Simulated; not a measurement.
# In4S8Mn2, r2SCAN +U: a self-consistent calculation at fixed positions

Program: an electronic-structure code (development build), plane waves with its own PAW datasets. The cell is strained, with displaced atoms. It was generated, and needn't be a real material.

## Input

Lengths are in Å, energies in eV and positions fractional. Keys for the starting density, mixing and convergence are left out.

```yaml
crystal:
  lattice:
    - [0.005686, 5.262628, 5.296439]
    - [5.246229, 0.035308, 5.266817]
    - [5.283082, 5.269859, -0.001546]
  atoms:
    - { symbol: In, position: [0.614327, 0.611859, 0.653633] }
    - { symbol: In, position: [0.136964, 0.587475, 0.669288] }
    - { symbol: In, position: [0.632422, 0.650284, 0.163957] }
    - { symbol: In, position: [0.627832, 0.172122, 0.586086] }
    - { symbol: S, position: [0.350914, 0.421298, 0.316733] }
    - { symbol: S, position: [0.396217, 0.860797, 0.83251] }
    - { symbol: S, position: [0.390622, 0.398399, 0.806659] }
    - { symbol: S, position: [0.921091, 0.411527, 0.822658] }
    - { symbol: S, position: [0.815271, 0.42397, 0.382649] }
    - { symbol: S, position: [0.856505, 0.886857, 0.810347] }
    - { symbol: S, position: [0.412909, 0.817252, 0.376444] }
    - { symbol: S, position: [0.907369, 0.835046, 0.413825] }
    - { symbol: Mn, position: [0.030531, 0.026177, 0.961408] }
    - { symbol: Mn, position: [0.250501, 0.223691, 0.225468] }
kpoints:
  mp_grid: { grid: [3, 3, 3], shift: [0.0, 0.5, 0.5] }
magnetization:
  spin_polarized: false
scf:
  occupations: { method: cold, width: 0.0443 }
  lower_state_search: "off"
hamiltonian:
  pseudopotentials: { kind: paw }
  xc: r2scan
  hubbard:
    projectors: all-electron-ortho-atomic
    sites: [{ species: Mn, l: d, u: 2.13, j: 0.61 }]
basis:
  ecutwfc: 500
```

## Result

- Free energy: -37494.2032 eV per cell, -2678.1574 eV per atom (its zero depends on the PAW datasets)
- Energy extrapolated to zero smearing: -37494.2028 eV per cell
- Valence electrons: 130
- k-points at the start of the run: 14
- Spin: not polarised

Electrons near each atom are the smooth valence density's integral over a sphere (radii in Å: In 1.40, S 1.32, Mn 1.40). The spheres may overlap, only waves up to 11 Å⁻¹ are summed, and the values aren't ionic charges.

| Atom | Electrons |
|---|---|
| In 1 | 11.78 |
| In 2 | 12.19 |
| In 3 | 12.10 |
| In 4 | 11.64 |
| S 5 | 5.27 |
| S 6 | 5.52 |
| S 7 | 5.87 |
| S 8 | 5.70 |
| S 9 | 5.80 |
| S 10 | 5.48 |
| S 11 | 5.86 |
| S 12 | 5.31 |
| Mn 13 | 14.11 |
| Mn 14 | 14.01 |

Eigenvalues of the Hubbard occupation matrices (for one spin):

- Mn 13 3d: 0.11 0.18 0.58 0.97 0.98
- Mn 14 3d: 0.07 0.12 0.71 0.97 0.98

Long-wave Fourier components of the smooth valence density, as the integral over the cell of the density times exp(-iG·r), in electrons:

| h k l | d, Å | Re | Im |
|---|---|---|---|
| 0 0 1 | 6.096 | -5.65 | 8.87 |
| 1 1 1 | 6.094 | -12.2 | -1.52 |
| 1 0 0 | 6.085 | -4.43 | -0.33 |
| 0 1 0 | 6.039 | -8.98 | 2.27 |
| 1 1 0 | 5.282 | 0.03 | -6.38 |
| 0 1 1 | 5.262 | 5.29 | -4.09 |
| 1 0 1 | 5.248 | 5.86 | -2.34 |
| 1 0 -1 | 3.739 | 21.8 | -13.6 |
| 2 1 1 | 3.733 | 21.5 | -11.8 |
| 1 1 2 | 3.731 | 25.6 | 9.61 |
| 1 2 1 | 3.717 | 20.8 | -0.04 |
| 0 1 -1 | 3.713 | 22.3 | 1.34 |
| 1 -1 0 | 3.701 | 24.3 | 0.51 |
| 2 1 0 | 3.190 | 15.0 | 18.4 |

This state isn't known to be the ground state. Spin polarisation was switched off, and a magnetic state may lie much lower.
